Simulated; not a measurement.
# S8Al4Cd2Ge2, PBE: a self-consistent calculation at fixed positions

Program: an electronic-structure code (development build), plane waves with its own PAW datasets. The cell is a known structure type with other elements put in, at an estimated volume. It was generated, and needn't be a real material.

## Input

Lengths are in Å, energies in eV and positions fractional. Keys for the starting density, mixing and convergence are left out.

```yaml
crystal:
  lattice:
    - [7.806211, 0.0, 0.0]
    - [0.0, 6.652329, 0.0]
    - [0.0, 0.0, 6.392528]
  atoms:
    - { symbol: S, position: [0.226, 0.344, 0.359] }
    - { symbol: S, position: [0.274, 0.656, 0.859] }
    - { symbol: S, position: [0.774, 0.344, 0.359] }
    - { symbol: S, position: [0.726, 0.656, 0.859] }
    - { symbol: S, position: [0.0, 0.199, 0.838] }
    - { symbol: S, position: [0.5, 0.801, 0.338] }
    - { symbol: Al, position: [0.252, 0.324, 0.0] }
    - { symbol: Al, position: [0.248, 0.676, 0.5] }
    - { symbol: Al, position: [0.748, 0.324, 0.0] }
    - { symbol: Al, position: [0.752, 0.676, 0.5] }
    - { symbol: S, position: [0.0, 0.851, 0.394] }
    - { symbol: S, position: [0.5, 0.149, 0.894] }
    - { symbol: Cd, position: [0.0, 0.848, 0.995] }
    - { symbol: Cd, position: [0.5, 0.152, 0.495] }
    - { symbol: Ge, position: [0.0, 0.179, 0.49] }
    - { symbol: Ge, position: [0.5, 0.821, 0.99] }
kpoints:
  mp_grid: { grid: [3, 3, 3], shift: [0.5, 0.0, 0.0] }
magnetization:
  spin_polarized: false
scf:
  occupations: { method: fermi_dirac }
  lower_state_search: "off"
hamiltonian:
  pseudopotentials: { kind: paw }
  xc: pbe
basis:
  ecutwfc: 420
```

## Result

- Free energy: -34466.3511 eV per cell, -2154.1469 eV per atom (its zero depends on the PAW datasets)
- Energy extrapolated to zero smearing: -34466.1890 eV per cell
- Valence electrons: 128
- k-points at the start of the run: 8
- Spin: not polarised

Electrons near each atom are the smooth valence density's integral over a sphere (radii in Å: S 1.32, Al 1.40, Cd 1.40, Ge 1.40). The spheres may overlap, only waves up to 11 Å⁻¹ are summed, and the values aren't ionic charges.

| Atom | Electrons |
|---|---|
| S 1 | 5.51 |
| S 2 | 5.51 |
| S 3 | 5.51 |
| S 4 | 5.51 |
| S 5 | 5.52 |
| S 6 | 5.52 |
| Al 7 | 2.23 |
| Al 8 | 2.23 |
| Al 9 | 2.23 |
| Al 10 | 2.23 |
| S 11 | 5.50 |
| S 12 | 5.50 |
| Cd 13 | 18.74 |
| Cd 14 | 18.74 |
| Ge 15 | 13.43 |
| Ge 16 | 13.43 |

Long-wave Fourier components of the smooth valence density, as its integral over the cell times exp(-iG·r), in electrons:

| h k l | d, Å | Re | Im |
|---|---|---|---|
| 0 1 0 | 6.652 | 26.1 | 0.00 |
| 1 1 0 | 5.063 | 0.00 | 2.86 |
| 1 -1 0 | 5.063 | 0.00 | -2.86 |
| 1 0 1 | 4.946 | 6.11 | -0.41 |
| 1 0 -1 | 4.946 | 6.11 | 0.41 |
| 0 1 1 | 4.609 | -2.02 | 42.1 |
| 0 1 -1 | 4.609 | 2.02 | 42.1 |
| 1 1 1 | 3.969 | 7.19 | 0.19 |
| 1 1 -1 | 3.969 | 7.19 | -0.19 |
| 1 -1 1 | 3.969 | 7.19 | 0.19 |
| 1 -1 -1 | 3.969 | 7.19 | -0.19 |
| 2 0 0 | 3.903 | 49.5 | 0.00 |
| 2 1 0 | 3.366 | 39.1 | 0.00 |
| 2 -1 0 | 3.366 | 39.1 | 0.00 |

This state isn't known to be the ground state.
